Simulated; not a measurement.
# La2F6Mn2, r2SCAN +U: a self-consistent calculation at fixed positions

Program: an electronic-structure code (development build), plane waves with its own PAW datasets. The cell is a known structure type with other elements put in, at an estimated volume. It was generated, and needn't be a real material.

## Input

Lengths are in Å, energies in eV and positions fractional. Keys for the starting density, mixing and convergence are left out.

```yaml
crystal:
  lattice:
    - [8.071164, 0.0, 0.0]
    - [0.0, 4.035582, 0.0]
    - [0.0, 0.0, 4.035582]
  atoms:
    - { symbol: La, position: [0.0, 0.0, 0.0] }
    - { symbol: La, position: [0.5, 0.0, 0.0] }
    - { symbol: F, position: [0.25, 0.5, 0.0] }
    - { symbol: F, position: [0.75, 0.5, 0.0] }
    - { symbol: F, position: [0.0, 0.5, 0.5] }
    - { symbol: F, position: [0.5, 0.5, 0.5] }
    - { symbol: F, position: [0.25, 0.0, 0.5] }
    - { symbol: F, position: [0.75, 0.0, 0.5] }
    - { symbol: Mn, position: [0.25, 0.5, 0.5], spin: 4.5 }
    - { symbol: Mn, position: [0.75, 0.5, 0.5], spin: -4.5 }
kpoints:
  mp_grid: { grid: [3, 5, 5], shift: [0.0, 0.5, 0.5] }
magnetization:
  spin_polarized: true
  magnetic_field: -5.86
scf:
  occupations: { method: fermi_dirac, width: 0.0558 }
hamiltonian:
  pseudopotentials: { kind: paw }
  xc: r2scan
  hubbard:
    projectors: all-electron-ortho-atomic
    sites: [{ species: Mn, l: d, u_eff: 1.71 }]
basis:
  ecutwfc: 500
```

## Result

- Free energy: -25200.7225 eV per cell, -2520.0722 eV per atom (its zero depends on the PAW datasets)
- Energy extrapolated to zero smearing: -25200.6871 eV per cell
- Valence electrons: 94
- k-points at the start of the run: 12
- Spin: collinear
- Total spin moment of the cell: about -2.7 μB

Electrons near each atom are the smooth valence density's integral over a sphere (radii in Å: La 1.40, F 0.96, Mn 1.40). The spheres may overlap, only waves up to 11 Å⁻¹ are summed, and the values aren't ionic charges. The spin moments are the program's own, from other spheres that don't overlap.

| Atom | Electrons | Spin moment, μB |
|---|---|---|
| La 1 | 8.32 | -0.54 |
| La 2 | 8.32 | -0.54 |
| F 3 | 6.80 | 0.04 |
| F 4 | 6.80 | -0.11 |
| F 5 | 6.80 | -0.03 |
| F 6 | 6.80 | -0.03 |
| F 7 | 6.80 | 0.04 |
| F 8 | 6.80 | -0.11 |
| Mn 9 | 14.77 | 3.94 |
| Mn 10 | 14.76 | -3.98 |

Long-wave Fourier components of the smooth valence density, as its integral over the cell times exp(-iG·r), in electrons:

| h k l | d, Å | Re | Im |
|---|---|---|---|
| 0 0 1 | 4.036 | -23.9 | 0.00 |
| 0 1 0 | 4.036 | -23.9 | 0.00 |
| 2 0 0 | 4.036 | -23.9 | 0.00 |
| 0 1 1 | 2.854 | 16.9 | 0.00 |
| 0 1 -1 | 2.854 | 16.9 | 0.00 |
| 2 0 1 | 2.854 | 16.9 | 0.00 |
| 2 0 -1 | 2.854 | 16.9 | 0.00 |
| 2 1 0 | 2.854 | 16.9 | 0.00 |
| 2 -1 0 | 2.854 | 16.9 | 0.00 |
| 2 1 1 | 2.330 | 14.7 | 0.00 |
| 2 1 -1 | 2.330 | 14.7 | 0.00 |
| 2 -1 1 | 2.330 | 14.7 | 0.00 |
| 2 -1 -1 | 2.330 | 14.7 | 0.00 |
| 3 0 1 | 2.239 | 0.00 | -0.02 |

This state isn't known to be the ground state.
